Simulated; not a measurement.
# Mg2Mo2N4, PBE: a self-consistent calculation at fixed positions

Program: an electronic-structure code (development build), plane waves with its own PAW datasets. The cell matches entry 7208132 of the Crystallography Open Database, at 1.002 times its volume per atom.

## Input

Lengths are in Å, energies in eV and positions fractional. Keys for the starting density, mixing and convergence are left out.

```yaml
crystal:
  lattice:
    - [2.912986, 0.0, 0.0]
    - [-1.456488, 2.522724, 0.0]
    - [0.0, 0.0, 10.558176]
  atoms:
    - { symbol: Mg, position: [0.0, 0.0, 0.0] }
    - { symbol: Mg, position: [0.0, 0.0, 0.5] }
    - { symbol: Mo, position: [0.33333, 0.66667, 0.75] }
    - { symbol: Mo, position: [0.66666, 0.33333, 0.25] }
    - { symbol: "N", position: [0.33333, 0.66667, 0.1384] }
    - { symbol: "N", position: [0.66666, 0.33333, 0.6384] }
    - { symbol: "N", position: [0.33333, 0.66667, 0.3616] }
    - { symbol: "N", position: [0.66667, 0.33334, 0.8616] }
kpoints:
  mp_grid: { grid: [7, 7, 2], shift: [0.0, 0.0, 0.5] }
magnetization:
  spin_polarized: false
scf:
  occupations: { method: fermi_dirac }
  lower_state_search: "off"
hamiltonian:
  pseudopotentials: { kind: paw }
  xc: pbe
basis:
  ecutwfc: 420
```

## Result

- Free energy: -15301.9136 eV per cell, -1912.7392 eV per atom (its zero depends on the PAW datasets)
- Energy extrapolated to zero smearing: -15301.9084 eV per cell
- Valence electrons: 68
- k-points at the start of the run: 8
- Spin: not polarised

Electrons near each atom are the smooth valence density's integral over a sphere (radii in Å: Mg 1.40, Mo 1.40, N 1.02). The spheres may overlap, only waves up to 11 Å⁻¹ are summed, and the values aren't ionic charges.

| Atom | Electrons |
|---|---|
| Mg 1 | 9.49 |
| Mg 2 | 9.49 |
| Mo 3 | 13.56 |
| Mo 4 | 13.56 |
| N 5 | 5.11 |
| N 6 | 5.11 |
| N 7 | 5.11 |
| N 8 | 5.11 |

Long-wave Fourier components of the smooth valence density, as its integral over the cell times exp(-iG·r), in electrons:

| h k l | d, Å | Re | Im |
|---|---|---|---|
| 0 0 2 | 5.279 | -8.17 | 0.00 |
| 0 0 4 | 2.639 | 15.0 | 0.00 |
| 1 -1 0 | 2.523 | 0.95 | 0.00 |
| 0 1 0 | 2.523 | 0.95 | 0.00 |
| 1 0 0 | 2.523 | 0.95 | 0.00 |
| 1 -1 1 | 2.454 | -2.97 | 0.00 |
| 1 -1 -1 | 2.454 | 2.97 | 0.00 |
| 0 1 1 | 2.454 | -2.97 | 0.00 |
| 0 1 -1 | 2.454 | 2.97 | 0.00 |
| 1 0 1 | 2.454 | 2.97 | 0.00 |
| 1 0 -1 | 2.454 | -2.97 | 0.00 |
| 0 1 2 | 2.276 | 18.6 | 0.00 |
| 0 1 -2 | 2.276 | 18.6 | 0.00 |
| 1 0 2 | 2.276 | 18.6 | 0.00 |

This state isn't known to be the ground state.
